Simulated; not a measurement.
# NU, r2SCAN: a self-consistent calculation at fixed positions

Program: an electronic-structure code (development build), plane waves with its own PAW datasets. The cell is a known structure type with other elements put in, at an estimated volume. It was generated, and needn't be a real material.

## Input

Lengths are in Å, energies in eV and positions fractional. Keys for the starting density, mixing and convergence are left out.

```yaml
crystal:
  lattice:
    - [0.0, 2.531609, 2.531609]
    - [2.531609, 0.0, 2.531609]
    - [2.531609, 2.531609, 0.0]
  atoms:
    - { symbol: "N", position: [0.0, 0.0, 0.0] }
    - { symbol: U, position: [0.5, 0.5, 0.5] }
kpoints:
  mp_grid: { grid: [6, 6, 6], shift: [0.0, 0.0, 0.0] }
magnetization:
  spin_polarized: false
scf:
  occupations: { method: cold, width: 0.0419 }
  lower_state_search: standard
hamiltonian:
  pseudopotentials: { kind: paw }
  xc: r2scan
basis:
  ecutwfc: 500
```

## Result

- Free energy: -14486.2496 eV per cell, -7243.1248 eV per atom (its zero depends on the PAW datasets)
- Energy extrapolated to zero smearing: -14486.2495 eV per cell
- Valence electrons: 19
- k-points at the start of the run: 16
- Spin: not polarised

Electrons near each atom are the smooth valence density's integral over a sphere (radii in Å: N 1.02, U 1.40). The spheres may overlap, only waves up to 11 Å⁻¹ are summed, and the values aren't ionic charges.

| Atom | Electrons |
|---|---|
| N 1 | 4.83 |
| U 2 | 10.85 |

Long-wave Fourier components of the smooth valence density, as the integral over the cell of the density times exp(-iG·r), in electrons:

| h k l | d, Å | Re | Im |
|---|---|---|---|
| 0 0 1 | 2.923 | -1.80 | 0.00 |
| 0 1 0 | 2.923 | -1.80 | 0.00 |
| 1 0 0 | 2.923 | -1.80 | 0.00 |
| 1 1 1 | 2.923 | -1.80 | 0.00 |
| 0 1 1 | 2.532 | 6.75 | 0.00 |
| 1 0 1 | 2.532 | 6.75 | 0.00 |
| 1 1 0 | 2.532 | 6.75 | 0.00 |
| 0 1 -1 | 1.790 | 2.85 | 0.00 |
| 1 0 -1 | 1.790 | 2.85 | 0.00 |
| 1 1 2 | 1.790 | 2.85 | 0.00 |
| 1 2 1 | 1.790 | 2.85 | 0.00 |
| 1 -1 0 | 1.790 | 2.85 | 0.00 |
| 2 1 1 | 1.790 | 2.85 | 0.00 |
| 0 1 2 | 1.527 | 0.70 | 0.00 |

This state isn't known to be the ground state.
